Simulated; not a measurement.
# Ce2Si2Os2, r2SCAN: a self-consistent calculation at fixed positions

Program: an electronic-structure code (development build), plane waves with its own PAW datasets. The cell is strained, with displaced atoms. It was generated, and needn't be a real material.

## Input

Lengths are in Å, energies in eV and positions fractional. Keys for the starting density, mixing and convergence are left out.

```yaml
crystal:
  lattice:
    - [4.282622, 0.03778, -0.030546]
    - [0.03778, 4.380736, -0.081724]
    - [-0.050993, -0.136429, 7.064155]
  atoms:
    - { symbol: Ce, position: [0.304006, 0.250435, 0.662574] }
    - { symbol: Ce, position: [0.734419, 0.729947, 0.370904] }
    - { symbol: Si, position: [0.238631, 0.271308, 0.1871] }
    - { symbol: Si, position: [0.731461, 0.775448, 0.835317] }
    - { symbol: Os, position: [0.755751, 0.232457, 0.013749] }
    - { symbol: Os, position: [0.215702, 0.790446, 0.003727] }
kpoints:
  mp_grid: { grid: [4, 4, 3], shift: [0.5, 0.5, 0.0] }
magnetization:
  spin_polarized: false
scf:
  occupations: { method: fermi_dirac, width: 0.1384 }
  lower_state_search: standard
hamiltonian:
  pseudopotentials: { kind: paw }
  xc: r2scan
basis:
  ecutwfc: 500
```

## Result

- Free energy: -37255.2692 eV per cell, -6209.2115 eV per atom (its zero depends on the PAW datasets)
- Energy extrapolated to zero smearing: -37254.9000 eV per cell
- Valence electrons: 64
- k-points at the start of the run: 24
- Spin: not polarised

Electrons near each atom are the smooth valence density's integral over a sphere (radii in Å: Ce 1.40, Si 1.40, Os 1.40). The spheres may overlap, only waves up to 11 Å⁻¹ are summed, and the values aren't ionic charges.

| Atom | Electrons |
|---|---|
| Ce 1 | 9.29 |
| Ce 2 | 9.27 |
| Si 3 | 3.67 |
| Si 4 | 3.81 |
| Os 5 | 14.97 |
| Os 6 | 14.94 |

Long-wave Fourier components of the smooth valence density, as its integral over the cell times exp(-iG·r), in electrons:

| h k l | d, Å | Re | Im |
|---|---|---|---|
| 0 0 1 | 7.060 | 19.7 | -0.52 |
| 0 1 0 | 4.378 | 3.50 | -0.39 |
| 1 0 0 | 4.282 | -0.24 | 0.64 |
| 0 1 -1 | 3.785 | -1.28 | -1.94 |
| 1 0 -1 | 3.684 | -2.72 | 0.96 |
| 0 1 1 | 3.659 | 10.3 | -0.15 |
| 1 0 1 | 3.639 | 10.9 | -2.44 |
| 0 0 2 | 3.530 | 15.9 | -1.36 |
| 1 1 0 | 3.087 | 7.36 | 1.02 |
| 1 -1 0 | 3.035 | -6.25 | -3.90 |
| 1 1 -1 | 2.868 | 23.2 | 1.58 |
| 1 -1 1 | 2.805 | -18.8 | -0.56 |
| 0 1 -2 | 2.800 | 12.9 | 2.25 |
| 1 1 1 | 2.792 | 18.9 | -0.99 |

This state isn't known to be the ground state.
